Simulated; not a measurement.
# Li4Cl4, a composed functional: a self-consistent calculation at fixed positions

Program: an electronic-structure code (development build), plane waves with its own PAW datasets. The cell is strained, with displaced atoms. It was generated, and needn't be a real material.

## Input

Lengths are in Å, energies in eV and positions fractional. Keys for the starting density, mixing and convergence are left out.

```yaml
crystal:
  lattice:
    - [-2.594435, -0.00903, 2.58721]
    - [2.582167, -5.178965, 2.593003]
    - [2.622187, 5.200924, 2.596902]
  atoms:
    - { symbol: Li, position: [0.925689, 0.973759, 0.005201] }
    - { symbol: Li, position: [0.030974, 0.495906, 0.507353] }
    - { symbol: Li, position: [0.452889, 0.007965, 0.460565] }
    - { symbol: Li, position: [0.488361, 0.542593, 0.033924] }
    - { symbol: Cl, position: [0.983064, 0.261511, 0.782907] }
    - { symbol: Cl, position: [0.994491, 0.754875, 0.250779] }
    - { symbol: Cl, position: [0.492382, 0.294693, 0.263983] }
    - { symbol: Cl, position: [0.566976, 0.73311, 0.751716] }
kpoints:
  mp_grid: { grid: [3, 2, 2], shift: [0, 0, 0] }
magnetization:
  spin_polarized: false
scf:
  occupations: { method: fermi_dirac, width: 0.148 }
hamiltonian:
  pseudopotentials: { kind: paw }
  xc:
    exchange: pbe
    correlation: pbe
    exx: { coeff: 0.118, omega: 0.108 }
basis:
  ecutwfc: 420
```

## Result

The hybrid ran on the mesh above. Its free energy and density were then corrected to a 5×3×3 mesh, by adding the change that a PBE run showed between the two meshes.

- Free energy: -5152.5227 eV per cell, -644.0653 eV per atom (its zero depends on the PAW datasets)
- Valence electrons: 40
- k-points at the start of the run: 8
- Spin: not polarised

Electrons near each atom are the smooth valence density's integral over a sphere (radii in Å: Li 1.40, Cl 1.28). The spheres may overlap, only waves up to 11 Å⁻¹ are summed, and the values aren't ionic charges.

| Atom | Electrons |
|---|---|
| Li 1 | 2.72 |
| Li 2 | 2.71 |
| Li 3 | 2.55 |
| Li 4 | 2.77 |
| Cl 5 | 6.24 |
| Cl 6 | 6.30 |
| Cl 7 | 6.28 |
| Cl 8 | 6.29 |

Long-wave Fourier components of the smooth valence density, as its integral over the cell times exp(-iG·r), in electrons:

| h k l | d, Å | Re | Im |
|---|---|---|---|
| 0 0 1 | 6.015 | 0.79 | -1.07 |
| 0 1 0 | 5.981 | -2.54 | 0.99 |
| 0 1 -1 | 5.190 | -0.03 | 0.40 |
| 0 1 1 | 3.675 | 0.40 | 0.59 |
| 1 0 0 | 3.664 | 0.22 | 2.07 |
| 0 1 -2 | 3.138 | -0.81 | -1.27 |
| 1 0 -1 | 3.136 | 2.90 | 0.65 |
| 1 1 0 | 3.125 | -0.50 | 0.70 |
| 1 -1 0 | 3.124 | 2.70 | 0.60 |
| 0 2 -1 | 3.123 | -3.11 | 0.83 |
| 1 0 1 | 3.122 | -1.37 | 2.80 |
| 0 0 2 | 3.008 | -7.05 | 2.04 |
| 1 1 -1 | 3.000 | -7.07 | 1.68 |
| 0 2 0 | 2.991 | -6.61 | 1.48 |

This state isn't known to be the ground state.
